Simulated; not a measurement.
# Ho3Ag3Ge3, r2SCAN: a self-consistent calculation at fixed positions

Program: an electronic-structure code (development build), plane waves with its own PAW datasets. The cell is a crystal's, with a point defect. It was generated, and needn't be a real material.

## Input

Lengths are in Å, energies in eV and positions fractional. Keys for the starting density, mixing and convergence are left out.

```yaml
crystal:
  lattice:
    - [7.035554, -0.132523, 0.105098]
    - [-3.632546, 6.175142, -0.192502]
    - [0.06209, -0.095473, 3.977052]
  atoms:
    - { symbol: Ho, position: [0.580708, 0.013044, 0.000707] }
    - { symbol: Ho, position: [0.415328, 0.406533, 0.008145] }
    - { symbol: Ho, position: [0.986495, 0.57459, 0.964831] }
    - { symbol: Ag, position: [0.353174, 0.680961, 0.502217] }
    - { symbol: Ge, position: [0.673037, 0.31689, 0.507344] }
    - { symbol: Ag, position: [0.992308, 0.000418, 0.976866] }
    - { symbol: Ge, position: [0.23714, 0.984485, 0.5364] }
    - { symbol: Ag, position: [0.759876, 0.764894, 0.503274] }
    - { symbol: Ge, position: [0.992795, 0.264036, 0.523018] }
kpoints:
  mp_grid: { grid: [3, 3, 5], shift: [0.5, 0.0, 0.0] }
magnetization:
  spin_polarized: false
scf:
  occupations: { method: fermi_dirac, width: 0.0667 }
  lower_state_search: standard
hamiltonian:
  pseudopotentials: { kind: paw }
  xc: r2scan
basis:
  ecutwfc: 500
```

## Result

- Free energy: -69706.5649 eV per cell, -7745.1739 eV per atom (its zero depends on the PAW datasets)
- Energy extrapolated to zero smearing: -69706.2332 eV per cell
- Valence electrons: 162
- k-points at the start of the run: 23
- Spin: not polarised

Electrons near each atom are the smooth valence density's integral over a sphere (radii in Å: Ho 1.40, Ag 1.40, Ge 1.40). The spheres may overlap, only waves up to 11 Å⁻¹ are summed, and the values aren't ionic charges.

| Atom | Electrons |
|---|---|
| Ho 1 | 19.09 |
| Ho 2 | 18.96 |
| Ho 3 | 19.07 |
| Ag 4 | 18.40 |
| Ge 5 | 13.35 |
| Ag 6 | 18.44 |
| Ge 7 | 13.08 |
| Ag 8 | 18.33 |
| Ge 9 | 13.10 |

Long-wave Fourier components of the smooth valence density, as its integral over the cell times exp(-iG·r), in electrons:

| h k l | d, Å | Re | Im |
|---|---|---|---|
| 1 -1 0 | 6.190 | 2.26 | 3.33 |
| 0 1 0 | 6.101 | 4.33 | 6.18 |
| 1 0 0 | 5.997 | 1.85 | 4.67 |
| 0 0 1 | 3.973 | -0.66 | 9.96 |
| 1 -2 0 | 3.578 | 10.4 | -1.10 |
| 2 -1 0 | 3.515 | 9.80 | -6.82 |
| 1 1 0 | 3.466 | 5.99 | 6.74 |
| 1 -1 1 | 3.420 | 6.02 | -7.92 |
| 0 1 -1 | 3.401 | 3.46 | -11.9 |
| 1 0 1 | 3.315 | 4.50 | 6.42 |
| 1 0 -1 | 3.308 | 2.53 | -7.92 |
| 1 -1 -1 | 3.271 | 0.70 | -4.14 |
| 0 1 1 | 3.261 | 2.14 | -8.44 |
| 2 -2 0 | 3.095 | 25.8 | -0.66 |

This state isn't known to be the ground state.
